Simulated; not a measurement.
# Se4SnCdAg2, PBE: a self-consistent calculation at fixed positions

Program: an electronic-structure code (development build), plane waves with its own PAW datasets. The cell is a known structure type with other elements put in, at an estimated volume. It was generated, and needn't be a real material.

## Input

Lengths are in Å, energies in eV and positions fractional. Keys for the starting density, mixing and convergence are left out.

```yaml
crystal:
  lattice:
    - [0.0, 5.891638, 0.0]
    - [5.891638, 0.0, 0.0]
    - [2.945819, 2.945819, -5.75858]
  atoms:
    - { symbol: Se, position: [0.39975, 0.39975, 0.7247] }
    - { symbol: Se, position: [0.60025, 0.12445, 0.2753] }
    - { symbol: Se, position: [0.87555, 0.87555, 0.7247] }
    - { symbol: Se, position: [0.12445, 0.60025, 0.2753] }
    - { symbol: Sn, position: [0.5, 0.5, 0.0] }
    - { symbol: Cd, position: [0.0, 0.0, 0.0] }
    - { symbol: Ag, position: [0.75, 0.25, 0.5] }
    - { symbol: Ag, position: [0.25, 0.75, 0.5] }
kpoints:
  mp_grid: { grid: [4, 4, 3], shift: [0.5, 0.5, 0.5] }
magnetization:
  spin_polarized: false
scf:
  occupations: { method: fermi_dirac }
  lower_state_search: "off"
hamiltonian:
  pseudopotentials: { kind: paw }
  xc: pbe
basis:
  ecutwfc: 420
```

## Result

- Free energy: -51337.7336 eV per cell, -6417.2167 eV per atom (its zero depends on the PAW datasets)
- Energy extrapolated to zero smearing: -51337.7313 eV per cell
- Valence electrons: 136
- k-points at the start of the run: 16
- Spin: not polarised

Electrons near each atom are the smooth valence density's integral over a sphere (radii in Å: Se 1.40, Sn 1.40, Cd 1.40, Ag 1.40). The spheres may overlap, only waves up to 11 Å⁻¹ are summed, and the values aren't ionic charges.

| Atom | Electrons |
|---|---|
| Se 1 | 15.21 |
| Se 2 | 15.21 |
| Se 3 | 15.21 |
| Se 4 | 15.21 |
| Sn 5 | 12.37 |
| Cd 6 | 18.71 |
| Ag 7 | 18.38 |
| Ag 8 | 18.38 |

Long-wave Fourier components of the smooth valence density, as its integral over the cell times exp(-iG·r), in electrons:

| h k l | d, Å | Re | Im |
|---|---|---|---|
| 0 0 1 | 5.759 | -13.3 | 0.00 |
| 0 1 0 | 5.245 | 3.22 | 0.00 |
| 0 1 1 | 5.245 | 3.22 | 0.00 |
| 1 0 0 | 5.245 | 3.22 | 0.00 |
| 1 0 1 | 5.245 | 3.22 | 0.00 |
| 1 1 1 | 4.166 | -4.08 | 0.00 |
| 1 -1 0 | 4.166 | -4.08 | 0.00 |
| 1 1 0 | 3.375 | 50.6 | 45.9 |
| 1 1 2 | 3.375 | 50.6 | -45.9 |
| 1 -1 1 | 3.375 | 50.6 | 45.9 |
| 1 -1 -1 | 3.375 | 50.6 | -45.9 |
| 0 1 2 | 3.216 | 8.50 | 0.00 |
| 0 1 -1 | 3.216 | 8.50 | 0.00 |
| 1 0 2 | 3.216 | 8.50 | 0.00 |

This state isn't known to be the ground state.
